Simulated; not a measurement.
# Bi3Pt3, r2SCAN: a self-consistent calculation at fixed positions

Program: an electronic-structure code (development build), plane waves with its own PAW datasets. The cell is a known structure type with other elements put in, at an estimated volume, with no exact symmetry. It was generated, and needn't be a real material.

## Input

Lengths are in Å, energies in eV and positions fractional. Keys for the starting density, mixing and convergence are left out.

```yaml
crystal:
  lattice:
    - [2.90057265, 4.864052, -0.0109365]
    - [-2.88012641, 4.85224765, -0.00915305]
    - [-0.00147554, -0.00960018, 4.68626117]
  atoms:
    - { symbol: Bi, position: [0.527219, 0.479627, 0.982665] }
    - { symbol: Bi, position: [0.485596, 0.989276, 0.044952] }
    - { symbol: Bi, position: [0.969518, 0.538629, 0.027349] }
    - { symbol: Pt, position: [0.996221, 0.981153, 0.925003] }
    - { symbol: Pt, position: [0.313477, 0.359796, 0.495036] }
    - { symbol: Pt, position: [0.698243, 0.650215, 0.488553] }
kpoints:
  mp_grid: { grid: [4, 4, 4], shift: [0.5, 0.0, 0.5] }
magnetization:
  spin_polarized: false
scf:
  occupations: { method: cold, width: 0.015 }
  lower_state_search: "off"
hamiltonian:
  pseudopotentials: { kind: paw }
  xc: r2scan
basis:
  ecutwfc: 500
```

## Result

- Free energy: -74837.3913 eV per cell, -12472.8985 eV per atom (its zero depends on the PAW datasets)
- Energy extrapolated to zero smearing: -74837.3913 eV per cell
- Valence electrons: 99
- k-points at the start of the run: 32
- Spin: not polarised

Electrons near each atom are the smooth valence density's integral over a sphere (radii in Å: Bi 1.40, Pt 1.40). The spheres may overlap, only waves up to 11 Å⁻¹ are summed, and the values aren't ionic charges.

| Atom | Electrons |
|---|---|
| Bi 1 | 13.15 |
| Bi 2 | 13.13 |
| Bi 3 | 13.29 |
| Pt 4 | 17.04 |
| Pt 5 | 16.99 |
| Pt 6 | 17.14 |

Long-wave Fourier components of the smooth valence density, as its integral over the cell times exp(-iG·r), in electrons:

| h k l | d, Å | Re | Im |
|---|---|---|---|
| 1 0 0 | 4.977 | -7.04 | 3.83 |
| 0 1 0 | 4.959 | -14.4 | 4.38 |
| 1 1 0 | 4.858 | -11.9 | 1.48 |
| 0 0 1 | 4.686 | 16.5 | 1.21 |
| 1 0 -1 | 3.416 | 10.5 | -3.54 |
| 0 1 -1 | 3.409 | 16.3 | -1.85 |
| 1 0 1 | 3.407 | 11.0 | 8.30 |
| 0 1 1 | 3.403 | 17.2 | 6.64 |
| 1 1 -1 | 3.380 | 16.3 | -11.6 |
| 1 1 1 | 3.366 | 13.4 | 10.3 |
| 1 -1 0 | 2.890 | 23.5 | -6.69 |
| 2 1 0 | 2.830 | 23.0 | 1.93 |
| 1 2 0 | 2.821 | 22.8 | -3.72 |
| 2 0 0 | 2.489 | 13.5 | 2.80 |

This state isn't known to be the ground state.
